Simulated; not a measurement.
# Li2P4Cu4F, PBE: a self-consistent calculation at fixed positions

Program: an electronic-structure code (development build), plane waves with its own PAW datasets. The cell is a crystal's, with a point defect. It was generated, and needn't be a real material.

## Input

Lengths are in Å, energies in eV and positions fractional. Keys for the starting density, mixing and convergence are left out.

```yaml
crystal:
  lattice:
    - [-2.003873, 1.920817, 4.715468]
    - [3.932796, -0.017714, -0.023412]
    - [1.968445, 5.854919, -4.767782]
  atoms:
    - { symbol: Li, position: [0.975945, 0.973211, 0.028444] }
    - { symbol: Li, position: [0.458912, 0.990497, 0.470053] }
    - { symbol: P, position: [0.03819, 0.391288, 0.291849] }
    - { symbol: P, position: [0.566203, 0.315401, 0.823026] }
    - { symbol: P, position: [0.435959, 0.628092, 0.184812] }
    - { symbol: P, position: [0.949896, 0.624837, 0.689679] }
    - { symbol: Cu, position: [0.093467, 0.220827, 0.618018] }
    - { symbol: Cu, position: [0.653643, 0.270406, 0.128177] }
    - { symbol: Cu, position: [0.373276, 0.790096, 0.868853] }
    - { symbol: Cu, position: [0.850462, 0.688602, 0.374902] }
    - { symbol: F, position: [0.092127, 0.546613, 0.012765] }
kpoints:
  mp_grid: { grid: [4, 5, 3], shift: [0.5, 0.5, 0.5] }
magnetization:
  spin_polarized: false
scf:
  occupations: { method: fermi_dirac }
  lower_state_search: "off"
hamiltonian:
  pseudopotentials: { kind: paw }
  xc: pbe
basis:
  ecutwfc: 420
```

## Result

- Free energy: -30739.1251 eV per cell, -2794.4659 eV per atom (its zero depends on the PAW datasets)
- Energy extrapolated to zero smearing: -30739.0709 eV per cell
- Valence electrons: 109
- k-points at the start of the run: 30
- Spin: not polarised

Electrons near each atom are the smooth valence density's integral over a sphere (radii in Å: Li 1.40, P 1.39, Cu 1.40, F 0.96). The spheres may overlap, only waves up to 11 Å⁻¹ are summed, and the values aren't ionic charges.

| Atom | Electrons |
|---|---|
| Li 1 | 2.84 |
| Li 2 | 2.50 |
| P 3 | 5.26 |
| P 4 | 5.12 |
| P 5 | 5.17 |
| P 6 | 4.93 |
| Cu 7 | 18.98 |
| Cu 8 | 19.35 |
| Cu 9 | 19.40 |
| Cu 10 | 19.14 |
| F 11 | 6.83 |

Long-wave Fourier components of the smooth valence density, as its integral over the cell times exp(-iG·r), in electrons:

| h k l | d, Å | Re | Im |
|---|---|---|---|
| 0 0 1 | 7.223 | 6.18 | -2.07 |
| 1 0 0 | 4.857 | 8.23 | 2.82 |
| 1 0 -1 | 4.716 | -57.4 | -3.99 |
| 1 -1 -1 | 3.645 | -9.70 | 1.21 |
| 0 1 0 | 3.614 | -9.00 | 0.51 |
| 0 0 2 | 3.611 | 1.79 | -1.11 |
| 1 0 1 | 3.577 | 4.53 | -3.35 |
| 1 -1 0 | 3.465 | -13.0 | -3.90 |
| 0 1 1 | 3.427 | -3.01 | 12.8 |
| 1 0 -2 | 3.413 | 4.37 | 4.75 |
| 1 -1 -2 | 3.078 | -8.69 | 7.02 |
| 0 1 -1 | 3.067 | -1.00 | -8.30 |
| 1 -1 1 | 2.777 | -51.0 | 1.16 |
| 0 1 2 | 2.752 | -49.6 | -1.09 |

This state isn't known to be the ground state.
